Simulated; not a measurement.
# IAu, r2SCAN: a self-consistent calculation at fixed positions

Program: an electronic-structure code (development build), plane waves with its own PAW datasets. The cell is a known structure type with other elements put in, at an estimated volume. It was generated, and needn't be a real material.

## Input

Lengths are in Å, energies in eV and positions fractional. Keys for the starting density, mixing and convergence are left out.

```yaml
crystal:
  lattice:
    - [0.0, 3.164246, 3.164246]
    - [3.164246, 0.0, 3.164246]
    - [3.164246, 3.164246, 0.0]
  atoms:
    - { symbol: I, position: [0.0, 0.0, 0.0] }
    - { symbol: Au, position: [0.5, 0.5, 0.5] }
kpoints:
  mp_grid: { grid: [5, 5, 5], shift: [0.0, 0.0, 0.0] }
magnetization:
  spin_polarized: false
scf:
  occupations: { method: fermi_dirac }
  lower_state_search: "off"
hamiltonian:
  pseudopotentials: { kind: paw }
  xc: r2scan
basis:
  ecutwfc: 500
```

## Result

- Free energy: -20690.9848 eV per cell, -10345.4924 eV per atom (its zero depends on the PAW datasets)
- Energy extrapolated to zero smearing: -20690.9690 eV per cell
- Valence electrons: 36
- k-points at the start of the run: 10
- Spin: not polarised

Electrons near each atom are the smooth valence density's integral over a sphere (radii in Å: I 1.40, Au 1.40). The spheres may overlap, only waves up to 11 Å⁻¹ are summed, and the values aren't ionic charges.

| Atom | Electrons |
|---|---|
| I 1 | 14.98 |
| Au 2 | 17.57 |

Long-wave Fourier components of the smooth valence density, as the integral over the cell of the density times exp(-iG·r), in electrons:

| h k l | d, Å | Re | Im |
|---|---|---|---|
| 0 1 0 | 3.654 | -1.91 | 0.00 |
| 1 0 0 | 3.654 | -1.91 | 0.00 |
| 0 0 1 | 3.654 | -1.91 | 0.00 |
| 1 1 1 | 3.654 | -1.91 | 0.00 |
| 1 1 0 | 3.164 | 22.8 | 0.00 |
| 0 1 1 | 3.164 | 22.8 | 0.00 |
| 1 0 1 | 3.164 | 22.8 | 0.00 |
| 1 -1 0 | 2.237 | 15.9 | 0.00 |
| 0 1 -1 | 2.237 | 15.9 | 0.00 |
| 1 0 -1 | 2.237 | 15.9 | 0.00 |
| 1 2 1 | 2.237 | 15.9 | 0.00 |
| 2 1 1 | 2.237 | 15.9 | 0.00 |
| 1 1 2 | 2.237 | 15.9 | 0.00 |
| 0 2 1 | 1.908 | -0.54 | 0.00 |

This state isn't known to be the ground state.
